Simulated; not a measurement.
# Ta3Ge5, PBE: a self-consistent calculation at fixed positions

Program: an electronic-structure code (development build), plane waves with its own PAW datasets. The cell is a crystal's, with a point defect. It was generated, and needn't be a real material.

## Input

Lengths are in Å, energies in eV and positions fractional. Keys for the starting density, mixing and convergence are left out.

```yaml
crystal:
  lattice:
    - [2.482854, 4.31144, -0.003009]
    - [-2.488303, 4.314586, 0.000369]
    - [-0.005212, -0.002351, 7.686441]
  atoms:
    - { symbol: Ta, position: [0.526753, 0.503787, 0.547139] }
    - { symbol: Ta, position: [0.548769, 0.964144, 0.835514] }
    - { symbol: Ta, position: [0.960271, 0.558017, 0.187042] }
    - { symbol: Ge, position: [0.253522, 0.132548, 0.515105] }
    - { symbol: Ge, position: [0.634878, 0.203738, 0.166525] }
    - { symbol: Ge, position: [0.853815, 0.756912, 0.503681] }
    - { symbol: Ge, position: [0.124167, 0.684429, 0.827087] }
    - { symbol: Ge, position: [0.279638, 0.900998, 0.16271] }
kpoints:
  mp_grid: { grid: [4, 4, 3], shift: [0.0, 0.5, 0.0] }
magnetization:
  spin_polarized: false
scf:
  occupations: { method: fermi_dirac }
  lower_state_search: "off"
hamiltonian:
  pseudopotentials: { kind: paw }
  xc: pbe
basis:
  ecutwfc: 420
```

## Result

- Free energy: -51268.4320 eV per cell, -6408.5540 eV per atom (its zero depends on the PAW datasets)
- Energy extrapolated to zero smearing: -51268.3260 eV per cell
- Valence electrons: 109
- k-points at the start of the run: 24
- Spin: not polarised

Electrons near each atom are the smooth valence density's integral over a sphere (radii in Å: Ta 1.40, Ge 1.40). The spheres may overlap, only waves up to 11 Å⁻¹ are summed, and the values aren't ionic charges.

| Atom | Electrons |
|---|---|
| Ta 1 | 11.03 |
| Ta 2 | 10.98 |
| Ta 3 | 10.98 |
| Ge 4 | 12.96 |
| Ge 5 | 12.85 |
| Ge 6 | 13.20 |
| Ge 7 | 12.96 |
| Ge 8 | 12.83 |

Long-wave Fourier components of the smooth valence density, as its integral over the cell times exp(-iG·r), in electrons:

| h k l | d, Å | Re | Im |
|---|---|---|---|
| 0 0 1 | 7.686 | -7.29 | -6.70 |
| 1 1 0 | 4.313 | -11.5 | 9.84 |
| 0 1 0 | 4.309 | 7.44 | 14.7 |
| 1 0 0 | 4.305 | -3.57 | -6.47 |
| 0 0 2 | 3.843 | 2.07 | -16.0 |
| 1 1 -1 | 3.762 | 16.7 | 10.0 |
| 0 1 1 | 3.760 | -5.49 | -0.18 |
| 1 1 1 | 3.760 | 0.52 | 3.01 |
| 1 0 -1 | 3.758 | -5.42 | -0.56 |
| 0 1 -1 | 3.758 | 16.1 | 3.53 |
| 1 0 1 | 3.753 | 4.25 | -3.56 |
| 1 1 -2 | 2.870 | 1.20 | 0.84 |
| 0 1 2 | 2.869 | -10.5 | -3.14 |
| 1 0 -2 | 2.869 | -2.70 | -4.84 |

This state isn't known to be the ground state.
